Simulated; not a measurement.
# NaPb3, a composed functional: a self-consistent calculation at fixed positions

Program: an electronic-structure code (development build), plane waves with its own PAW datasets. The cell is strained, with displaced atoms. It was generated, and needn't be a real material.

## Input

Lengths are in Å, energies in eV and positions fractional. Keys for the starting density, mixing and convergence are left out.

```yaml
crystal:
  lattice:
    - [4.8019, 0.008591, 0.038087]
    - [0.008591, 4.728863, -0.007287]
    - [0.038087, -0.007287, 4.883561]
  atoms:
    - { symbol: Na, position: [0.031589, 0.006542, 0.010628] }
    - { symbol: Pb, position: [0.025543, 0.532413, 0.460427] }
    - { symbol: Pb, position: [0.541806, 0.026348, 0.474253] }
    - { symbol: Pb, position: [0.578518, 0.461499, 0.998253] }
kpoints:
  mp_grid: { grid: [4, 4, 4], shift: [0.0, 0.5, 0.0] }
magnetization:
  spin_polarized: false
scf:
  occupations: { method: fermi_dirac }
  lower_state_search: "off"
hamiltonian:
  pseudopotentials: { kind: paw }
  xc: { exchange: pbe, correlation: lyp }
basis:
  ecutwfc: 420
```

## Result

- Free energy: -37160.3246 eV per cell, -9290.0812 eV per atom (its zero depends on the PAW datasets)
- Energy extrapolated to zero smearing: -37160.2983 eV per cell
- Valence electrons: 51
- k-points at the start of the run: 32
- Spin: not polarised

Electrons near each atom are the smooth valence density's integral over a sphere (radii in Å: Na 1.40, Pb 1.40). The spheres may overlap, only waves up to 11 Å⁻¹ are summed, and the values aren't ionic charges.

| Atom | Electrons |
|---|---|
| Na 1 | 8.33 |
| Pb 2 | 12.06 |
| Pb 3 | 12.06 |
| Pb 4 | 12.08 |

Long-wave Fourier components of the smooth valence density, as the integral over the cell of the density times exp(-iG·r), in electrons:

| h k l | d, Å | Re | Im |
|---|---|---|---|
| 0 0 1 | 4.883 | -2.54 | -4.78 |
| 1 0 0 | 4.801 | -1.60 | 4.59 |
| 0 1 0 | 4.729 | -2.53 | -2.45 |
| 1 0 1 | 3.451 | -0.86 | 0.52 |
| 0 1 -1 | 3.402 | -1.69 | -2.71 |
| 1 0 -1 | 3.397 | -0.56 | 3.08 |
| 0 1 1 | 3.392 | -1.28 | -2.45 |
| 1 1 0 | 3.375 | -0.62 | 2.74 |
| 1 -1 0 | 3.363 | -3.65 | -6.21 |
| 1 1 1 | 2.788 | 26.3 | -6.19 |
| 1 -1 1 | 2.787 | 24.9 | -3.56 |
| 1 1 -1 | 2.765 | 24.1 | -10.6 |
| 1 -1 -1 | 2.753 | 24.6 | -8.30 |
| 0 0 2 | 2.442 | 22.4 | 3.91 |

This state isn't known to be the ground state.
